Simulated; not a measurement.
# Nb2S8Ag2Na4, r2SCAN: a self-consistent calculation at fixed positions

Program: an electronic-structure code (development build), plane waves with its own PAW datasets. The cell is a known structure type with other elements put in, at an estimated volume. It was generated, and needn't be a real material.

## Input

Lengths are in Å, energies in eV and positions fractional. Keys for the starting density, mixing and convergence are left out.

```yaml
crystal:
  lattice:
    - [-5.5122, 0.0, 0.0]
    - [2.7561, 0.0, 10.938896]
    - [2.7561, 6.305897, 0.0]
  atoms:
    - { symbol: Nb, position: [0.625, 0.25, 0.25] }
    - { symbol: Nb, position: [0.375, 0.75, 0.75] }
    - { symbol: S, position: [0.7952, 0.3628, 0.0492] }
    - { symbol: S, position: [0.5676, 0.3628, 0.4508] }
    - { symbol: S, position: [0.8832, 0.1372, 0.4508] }
    - { symbol: S, position: [0.254, 0.1372, 0.0492] }
    - { symbol: S, position: [0.2048, 0.6372, 0.9508] }
    - { symbol: S, position: [0.4324, 0.6372, 0.5492] }
    - { symbol: S, position: [0.1168, 0.8628, 0.5492] }
    - { symbol: S, position: [0.746, 0.8628, 0.9508] }
    - { symbol: Ag, position: [0.125, 0.25, 0.25] }
    - { symbol: Ag, position: [0.875, 0.75, 0.75] }
    - { symbol: Na, position: [0.1952, 0.3904, 0.75] }
    - { symbol: Na, position: [0.5548, 0.1096, 0.75] }
    - { symbol: Na, position: [0.8048, 0.6096, 0.25] }
    - { symbol: Na, position: [0.4452, 0.8904, 0.25] }
kpoints:
  mp_grid: { grid: [4, 2, 3], shift: [0.0, 0.0, 0.0] }
magnetization:
  spin_polarized: false
scf:
  occupations: { method: fermi_dirac }
  lower_state_search: "off"
hamiltonian:
  pseudopotentials: { kind: paw }
  xc: r2scan
basis:
  ecutwfc: 500
```

## Result

- Free energy: -37548.5839 eV per cell, -2346.7865 eV per atom (its zero depends on the PAW datasets)
- Energy extrapolated to zero smearing: -37548.5839 eV per cell
- Valence electrons: 148
- k-points at the start of the run: 14
- Spin: not polarised

Electrons near each atom are the smooth valence density's integral over a sphere (radii in Å: Nb 1.40, S 1.32, Ag 1.40, Na 1.40). The spheres may overlap, only waves up to 11 Å⁻¹ are summed, and the values aren't ionic charges.

| Atom | Electrons |
|---|---|
| Nb 1 | 12.49 |
| Nb 2 | 12.49 |
| S 3 | 5.65 |
| S 4 | 5.65 |
| S 5 | 5.65 |
| S 6 | 5.65 |
| S 7 | 5.65 |
| S 8 | 5.65 |
| S 9 | 5.65 |
| S 10 | 5.65 |
| Ag 11 | 18.50 |
| Ag 12 | 18.50 |
| Na 13 | 8.10 |
| Na 14 | 8.10 |
| Na 15 | 8.10 |
| Na 16 | 8.10 |

Long-wave Fourier components of the smooth valence density, as its integral over the cell times exp(-iG·r), in electrons:

| h k l | d, Å | Re | Im |
|---|---|---|---|
| 0 2 0 | 5.469 | -53.6 | 0.00 |
| 0 1 1 | 5.463 | -42.7 | 0.00 |
| 0 1 -1 | 5.463 | 42.7 | 0.00 |
| 1 0 0 | 4.921 | 0.26 | 0.00 |
| 1 0 -1 | 4.921 | 0.26 | 0.00 |
| 1 -1 0 | 4.921 | 0.26 | 0.00 |
| 1 -1 -1 | 4.921 | -0.26 | 0.00 |
| 1 1 0 | 4.152 | -15.4 | 0.00 |
| 1 1 -1 | 4.152 | 15.4 | 0.00 |
| 1 -2 0 | 4.152 | -15.4 | 0.00 |
| 1 -2 -1 | 4.152 | -15.4 | 0.00 |
| 1 2 0 | 3.307 | -3.31 | 0.00 |
| 1 2 -1 | 3.307 | -3.31 | 0.00 |
| 1 -3 0 | 3.307 | -3.31 | 0.00 |

This state isn't known to be the ground state.
